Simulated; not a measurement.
# TeHo, PBEsol with spin-orbit coupling: a self-consistent calculation at fixed positions

Program: an electronic-structure code (development build), plane waves with its own PAW datasets. The cell matches entry 1539383 of the Crystallography Open Database, at 0.988 times its volume per atom.

## Input

Lengths are in Å, energies in eV and positions fractional. Keys for the starting density, mixing and convergence are left out.

```yaml
crystal:
  lattice:
    - [0.0, 3.03277397, 3.03277397]
    - [3.03277397, 0.0, 3.03277397]
    - [3.03277397, 3.03277397, 0.0]
  atoms:
    - { symbol: Te, position: [0.5, 0.5, 0.5] }
    - { symbol: Ho, position: [0.0, 0.0, 0.0], spin: 4, spin_axis: [-0.19317, -0.02979, 0.98071] }
kpoints:
  mp_grid: { grid: [5, 5, 5], shift: [0.0, 0.0, 0.0] }
magnetization:
  noncollinear: true
  spin_orbit: true
scf:
  occupations: { method: fermi_dirac }
hamiltonian:
  pseudopotentials: { kind: paw_fr }
  xc: pbesol
basis:
  ecutwfc: 420
```

## Result

- Free energy: -18128.0246 eV per cell, -9064.0123 eV per atom (its zero depends on the PAW datasets)
- Energy extrapolated to zero smearing: -18127.9660 eV per cell
- Valence electrons: 37
- k-points at the start of the run: 63
- Spin: spinor wavefunctions
- Total spin moment of the cell: about (-2.5, -0.1, 2.0) μB

Electrons near each atom are the smooth valence density's integral over a sphere (radii in Å: Te 1.40, Ho 1.40). The spheres may overlap, only waves up to 11 Å⁻¹ are summed, and the values aren't ionic charges. The spin moments are the program's own, under a smooth weight round each atom that overlaps its neighbours', so an atom can show some of a neighbour's spin and they needn't add up to the total.

| Atom | Electrons | Spin moment (x, y, z), μB |
|---|---|---|
| Te 1 | 14.33 | 0.01, 0.00, 0.00 |
| Ho 2 | 18.95 | -2.42, -0.07, 1.92 |

Long-wave Fourier components of the smooth valence density, as its integral over the cell times exp(-iG·r), in electrons:

| h k l | d, Å | Re | Im |
|---|---|---|---|
| 0 0 1 | 3.502 | 4.23 | 0.00 |
| 0 1 0 | 3.502 | 4.23 | 0.00 |
| 1 0 0 | 3.502 | 4.23 | 0.00 |
| 1 1 1 | 3.502 | 4.23 | 0.00 |
| 0 1 1 | 3.033 | 23.1 | 0.00 |
| 1 0 1 | 3.033 | 23.1 | 0.00 |
| 1 1 0 | 3.033 | 23.1 | 0.00 |
| 1 2 1 | 2.144 | 16.7 | 0.00 |
| 2 1 1 | 2.144 | 16.7 | 0.00 |
| 0 1 -1 | 2.144 | 16.7 | 0.00 |
| 1 0 -1 | 2.144 | 16.7 | 0.00 |
| 1 1 2 | 2.144 | 16.7 | 0.00 |
| 1 -1 0 | 2.144 | 16.7 | 0.00 |
| 0 1 2 | 1.829 | 3.18 | 0.00 |

This state isn't known to be the ground state. An open f shell has many self-consistent states, and a run often ends in a higher one.
